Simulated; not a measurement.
# Li3LaBi2, r2SCAN: a self-consistent calculation at fixed positions

Program: an electronic-structure code (development build), plane waves with its own PAW datasets. The cell is a known structure type with other elements put in, then strained and with its atoms displaced. It was generated, and needn't be a real material.

## Input

Lengths are in Å, energies in eV and positions fractional. Keys for the starting density, mixing and convergence are left out.

```yaml
crystal:
  lattice:
    - [2.307566, 4.001733, 0.012255]
    - [-2.339545, 4.020196, -0.029016]
    - [0.065489, -0.015355, 7.114427]
  atoms:
    - { symbol: Li, position: [0.312785, 0.318241, 0.646532] }
    - { symbol: Li, position: [0.642596, 0.700058, 0.359471] }
    - { symbol: Li, position: [0.014489, 0.974054, 0.508912] }
    - { symbol: La, position: [0.988392, 0.01943, 0.980201] }
    - { symbol: Bi, position: [0.347257, 0.295927, 0.261976] }
    - { symbol: Bi, position: [0.699923, 0.668243, 0.771313] }
kpoints:
  mp_grid: { grid: [5, 5, 3], shift: [0.5, 0.0, 0.5] }
magnetization:
  spin_polarized: false
scf:
  occupations: { method: fermi_dirac }
  lower_state_search: "off"
hamiltonian:
  pseudopotentials: { kind: paw }
  xc: r2scan
basis:
  ecutwfc: 500
```

## Result

- Free energy: -31706.5897 eV per cell, -5284.4316 eV per atom (its zero depends on the PAW datasets)
- Energy extrapolated to zero smearing: -31706.5889 eV per cell
- Valence electrons: 50
- k-points at the start of the run: 38
- Spin: not polarised

Electrons near each atom are the smooth valence density's integral over a sphere (radii in Å: Li 1.40, La 1.40, Bi 1.40). The spheres may overlap, only waves up to 11 Å⁻¹ are summed, and the values aren't ionic charges.

| Atom | Electrons |
|---|---|
| Li 1 | 2.86 |
| Li 2 | 2.82 |
| Li 3 | 2.55 |
| La 4 | 8.26 |
| Bi 5 | 13.11 |
| Bi 6 | 13.19 |

Long-wave Fourier components of the smooth valence density, as its integral over the cell times exp(-iG·r), in electrons:

| h k l | d, Å | Re | Im |
|---|---|---|---|
| 0 0 1 | 7.114 | 3.67 | 1.18 |
| 0 1 0 | 4.035 | -1.61 | -1.24 |
| 1 1 0 | 4.011 | -8.07 | 0.16 |
| 1 0 0 | 4.007 | -3.30 | 1.29 |
| 0 0 2 | 3.557 | -12.4 | 5.00 |
| 0 1 -1 | 3.536 | 17.6 | 2.11 |
| 1 0 1 | 3.511 | -9.40 | 6.01 |
| 1 1 -1 | 3.500 | -7.44 | -1.73 |
| 1 1 1 | 3.488 | 15.6 | -1.66 |
| 0 1 1 | 3.483 | -10.4 | -0.63 |
| 1 0 -1 | 3.471 | 17.8 | -1.11 |
| 0 1 -2 | 2.692 | 14.0 | 1.12 |
| 1 0 2 | 2.678 | 7.26 | -1.48 |
| 1 1 -2 | 2.667 | 10.7 | 0.55 |

This state isn't known to be the ground state.
